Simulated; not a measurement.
# TbEu, PBE: a self-consistent calculation at fixed positions

Program: an electronic-structure code (development build), plane waves with its own PAW datasets. The cell is a known structure type with other elements put in, at an estimated volume. It was generated, and needn't be a real material.

## Input

Lengths are in Å, energies in eV and positions fractional. Keys for the starting density, mixing and convergence are left out.

```yaml
crystal:
  lattice:
    - [3.904745, 0.0, 0.0]
    - [0.0, 3.904745, 0.0]
    - [0.0, 0.0, 3.904745]
  atoms:
    - { symbol: Tb, position: [0.0, 0.0, 0.0] }
    - { symbol: Eu, position: [0.5, 0.5, 0.5] }
kpoints:
  mp_grid: { grid: [5, 5, 5], shift: [0.0, 0.0, 0.0] }
magnetization:
  spin_polarized: false
scf:
  occupations: { method: fermi_dirac }
  lower_state_search: "off"
hamiltonian:
  pseudopotentials: { kind: paw }
  xc: pbe
basis:
  ecutwfc: 420
```

## Result

- Free energy: -18698.6104 eV per cell, -9349.3052 eV per atom (its zero depends on the PAW datasets)
- Energy extrapolated to zero smearing: -18697.8704 eV per cell
- Valence electrons: 36
- k-points at the start of the run: 10
- Spin: not polarised

Electrons near each atom are the smooth valence density's integral over a sphere (radii in Å: Tb 1.40, Eu 1.40). The spheres may overlap, only waves up to 11 Å⁻¹ are summed, and the values aren't ionic charges.

| Atom | Electrons |
|---|---|
| Tb 1 | 16.95 |
| Eu 2 | 14.85 |

Long-wave Fourier components of the smooth valence density, as its integral over the cell times exp(-iG·r), in electrons:

| h k l | d, Å | Re | Im |
|---|---|---|---|
| 0 0 1 | 3.905 | 2.06 | 0.00 |
| 0 1 0 | 3.905 | 2.06 | 0.00 |
| 1 0 0 | 3.905 | 2.06 | 0.00 |
| 0 1 1 | 2.761 | 19.7 | 0.00 |
| 0 1 -1 | 2.761 | 19.7 | 0.00 |
| 1 0 1 | 2.761 | 19.7 | 0.00 |
| 1 0 -1 | 2.761 | 19.7 | 0.00 |
| 1 1 0 | 2.761 | 19.7 | 0.00 |
| 1 -1 0 | 2.761 | 19.7 | 0.00 |
| 1 1 1 | 2.254 | 1.92 | 0.00 |
| 1 1 -1 | 2.254 | 1.92 | 0.00 |
| 1 -1 1 | 2.254 | 1.92 | 0.00 |
| 1 -1 -1 | 2.254 | 1.92 | 0.00 |
| 0 0 2 | 1.952 | 13.3 | 0.00 |

This state isn't known to be the ground state.
